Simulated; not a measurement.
# F3La, r2SCAN with spin-orbit coupling: a self-consistent calculation at fixed positions

Program: an electronic-structure code (development build), plane waves with its own PAW datasets. The cell is strained, with displaced atoms. It was generated, and needn't be a real material.

## Input

Lengths are in Å, energies in eV and positions fractional. Keys for the starting density, mixing and convergence are left out.

```yaml
crystal:
  lattice:
    - [0.001895, 3.727951, -0.015512]
    - [3.709511, 0.001895, 0.047977]
    - [1.813849, 1.878456, -3.217703]
  atoms:
    - { symbol: F, position: [0.259246, 0.712535, 0.503574] }
    - { symbol: F, position: [0.804916, 0.334657, 0.456703] }
    - { symbol: La, position: [0.99469, 0.027085, 0.988425] }
    - { symbol: F, position: [0.527509, 0.509116, 0.987624] }
kpoints:
  mp_grid: { grid: [6, 6, 6], shift: [0.0, 0.5, 0.5] }
magnetization:
  noncollinear: true
  spin_orbit: true
scf:
  occupations: { method: fermi_dirac }
hamiltonian:
  pseudopotentials: { kind: paw_fr }
  xc: r2scan
basis:
  ecutwfc: 500
```

## Result

- Free energy: -8687.8754 eV per cell, -2171.9688 eV per atom (its zero depends on the PAW datasets)
- Energy extrapolated to zero smearing: -8687.8754 eV per cell
- Valence electrons: 32
- k-points at the start of the run: 108
- Spin: spinor wavefunctions, with every site's spin moment under 0.01 μB

Electrons near each atom are the smooth valence density's integral over a sphere (radii in Å: F 0.96, La 1.40). The spheres may overlap, only waves up to 11 Å⁻¹ are summed, and the values aren't ionic charges.

| Atom | Electrons |
|---|---|
| F 1 | 6.82 |
| F 2 | 6.82 |
| La 3 | 8.16 |
| F 4 | 6.79 |

Long-wave Fourier components of the smooth valence density, as its integral over the cell times exp(-iG·r), in electrons:

| h k l | d, Å | Re | Im |
|---|---|---|---|
| 0 1 0 | 3.254 | -5.56 | 0.19 |
| 1 0 1 | 3.241 | -1.18 | 1.03 |
| 0 0 1 | 3.233 | -1.03 | -0.64 |
| 1 0 0 | 3.218 | 0.43 | 0.82 |
| 0 1 1 | 3.182 | 1.32 | -0.61 |
| 1 1 1 | 2.631 | -1.04 | 1.14 |
| 1 -1 0 | 2.628 | -1.73 | 0.57 |
| 1 -1 1 | 2.064 | 13.5 | 0.83 |
| 1 1 0 | 2.053 | 12.4 | -3.64 |
| 1 1 2 | 2.028 | 13.6 | -1.10 |
| 1 -1 -1 | 2.015 | 13.5 | -2.04 |
| 0 1 -1 | 1.885 | 1.06 | -0.80 |
| 1 0 2 | 1.873 | -3.78 | 0.21 |
| 2 0 1 | 1.864 | 11.7 | -2.87 |

This state isn't known to be the ground state.
